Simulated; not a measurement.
# Cu3Er, PBE: a self-consistent calculation at fixed positions

Program: an electronic-structure code (development build), plane waves with its own PAW datasets. The cell is a known structure type with other elements put in, then strained and with its atoms displaced. It was generated, and needn't be a real material.

## Input

Lengths are in Å, energies in eV and positions fractional. Keys for the starting density, mixing and convergence are left out.

```yaml
crystal:
  lattice:
    - [3.965347, 0.079631, 0.041789]
    - [0.079631, 3.934531, 0.022648]
    - [0.041789, 0.022648, 4.008391]
  atoms:
    - { symbol: Cu, position: [0.044238, 0.455197, 0.436506] }
    - { symbol: Cu, position: [0.440621, 0.027306, 0.530424] }
    - { symbol: Cu, position: [0.512555, 0.55303, 0.979097] }
    - { symbol: Er, position: [0.028078, 0.945789, 0.009475] }
kpoints:
  mp_grid: { grid: [5, 5, 5], shift: [0.5, 0.0, 0.0] }
magnetization:
  spin_polarized: false
scf:
  occupations: { method: fermi_dirac }
  lower_state_search: "off"
hamiltonian:
  pseudopotentials: { kind: paw }
  xc: pbe
basis:
  ecutwfc: 420
```

## Result

- Free energy: -31960.0833 eV per cell, -7990.0208 eV per atom (its zero depends on the PAW datasets)
- Energy extrapolated to zero smearing: -31959.7859 eV per cell
- Valence electrons: 79
- k-points at the start of the run: 63
- Spin: not polarised

Electrons near each atom are the smooth valence density's integral over a sphere (radii in Å: Cu 1.40, Er 1.40). The spheres may overlap, only waves up to 11 Å⁻¹ are summed, and the values aren't ionic charges.

| Atom | Electrons |
|---|---|
| Cu 1 | 18.60 |
| Cu 2 | 18.60 |
| Cu 3 | 18.58 |
| Er 4 | 20.39 |

Long-wave Fourier components of the smooth valence density, as its integral over the cell times exp(-iG·r), in electrons:

| h k l | d, Å | Re | Im |
|---|---|---|---|
| 0 0 1 | 4.008 | 2.20 | -2.12 |
| 1 0 0 | 3.962 | 1.04 | -12.1 |
| 0 1 0 | 3.932 | 1.06 | 3.70 |
| 1 1 0 | 2.849 | -1.22 | -6.37 |
| 1 0 1 | 2.847 | -0.64 | -3.20 |
| 0 1 1 | 2.822 | -2.66 | 20.7 |
| 0 1 -1 | 2.792 | 0.14 | 9.77 |
| 1 0 -1 | 2.789 | 0.95 | 17.7 |
| 1 -1 0 | 2.737 | 1.70 | -3.06 |
| 1 1 1 | 2.347 | 48.6 | 2.88 |
| 1 1 -1 | 2.297 | 45.4 | -3.85 |
| 1 -1 1 | 2.267 | 45.2 | 0.65 |
| 1 -1 -1 | 2.253 | 38.9 | -5.40 |
| 0 0 2 | 2.004 | 39.6 | 5.62 |

This state isn't known to be the ground state.
